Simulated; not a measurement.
# Te2Mn4Dy8, a composed functional: a self-consistent calculation at fixed positions

Program: an electronic-structure code (development build), plane waves with its own PAW datasets. The cell is a known structure type with other elements put in, at an estimated volume. It was generated, and needn't be a real material.

## Input

Lengths are in Å, energies in eV and positions fractional. Keys for the starting density, mixing and convergence are left out.

```yaml
crystal:
  lattice:
    - [0.0, 7.616355, 0.0]
    - [7.616355, 0.0, 0.0]
    - [3.808178, 3.808178, -6.146859]
  atoms:
    - { symbol: Te, position: [0.0, 0.0, 0.0] }
    - { symbol: Te, position: [0.75, 0.25, 0.5] }
    - { symbol: Mn, position: [0.875, 0.625, 0.75] }
    - { symbol: Mn, position: [0.375, 0.625, 0.25] }
    - { symbol: Mn, position: [0.375, 0.625, 0.75] }
    - { symbol: Mn, position: [0.375, 0.125, 0.25] }
    - { symbol: Dy, position: [0.613, 0.386, 0.228] }
    - { symbol: Dy, position: [0.136, 0.409, 0.728] }
    - { symbol: Dy, position: [0.159, 0.386, 0.228] }
    - { symbol: Dy, position: [0.136, 0.863, 0.728] }
    - { symbol: Dy, position: [0.137, 0.864, 0.272] }
    - { symbol: Dy, position: [0.614, 0.387, 0.772] }
    - { symbol: Dy, position: [0.591, 0.864, 0.272] }
    - { symbol: Dy, position: [0.614, 0.841, 0.772] }
kpoints:
  mp_grid: { grid: [3, 3, 3], shift: [0.0, 0.0, 0.0] }
magnetization:
  spin_polarized: false
scf:
  occupations: { method: cold, width: 0.0247 }
  lower_state_search: "off"
hamiltonian:
  pseudopotentials: { kind: paw }
  xc:
    exchange: { pbe: { weight: 1.0, kappa: 1.109, mu: 0.161 } }
    correlation: pbe
basis:
  ecutwfc: 420
```

## Result

- Free energy: -113624.5463 eV per cell, -8116.0390 eV per atom (its zero depends on the PAW datasets)
- Energy extrapolated to zero smearing: -113624.5550 eV per cell
- Valence electrons: 252
- k-points at the start of the run: 6
- Spin: not polarised

Electrons near each atom are the smooth valence density's integral over a sphere (radii in Å: Te 1.40, Mn 1.40, Dy 1.40). The spheres may overlap, only waves up to 11 Å⁻¹ are summed, and the values aren't ionic charges.

| Atom | Electrons |
|---|---|
| Te 1 | 14.54 |
| Te 2 | 14.54 |
| Mn 3 | 14.69 |
| Mn 4 | 14.69 |
| Mn 5 | 14.69 |
| Mn 6 | 14.69 |
| Dy 7 | 18.13 |
| Dy 8 | 18.13 |
| Dy 9 | 18.13 |
| Dy 10 | 18.13 |
| Dy 11 | 18.13 |
| Dy 12 | 18.13 |
| Dy 13 | 18.13 |
| Dy 14 | 18.13 |

Long-wave Fourier components of the smooth valence density, as its integral over the cell times exp(-iG·r), in electrons:

| h k l | d, Å | Re | Im |
|---|---|---|---|
| 0 1 1 | 6.474 | -16.2 | -16.2 |
| 1 0 0 | 6.474 | -16.2 | -16.2 |
| 1 0 1 | 6.474 | -16.2 | 16.2 |
| 0 1 0 | 6.474 | -16.2 | 16.2 |
| 1 -1 -1 | 4.051 | 25.9 | 0.00 |
| 1 1 0 | 4.051 | 25.9 | 0.00 |
| 1 1 2 | 4.051 | 25.9 | 0.00 |
| 1 -1 1 | 4.051 | 25.9 | 0.00 |
| 0 2 1 | 3.808 | 25.1 | 0.00 |
| 2 0 1 | 3.808 | 25.1 | 0.00 |
| 0 1 2 | 3.609 | 24.7 | -24.7 |
| 0 1 -1 | 3.609 | 24.7 | 24.7 |
| 1 0 -1 | 3.609 | 24.7 | -24.7 |
| 1 0 2 | 3.609 | 24.7 | 24.7 |

This state isn't known to be the ground state.
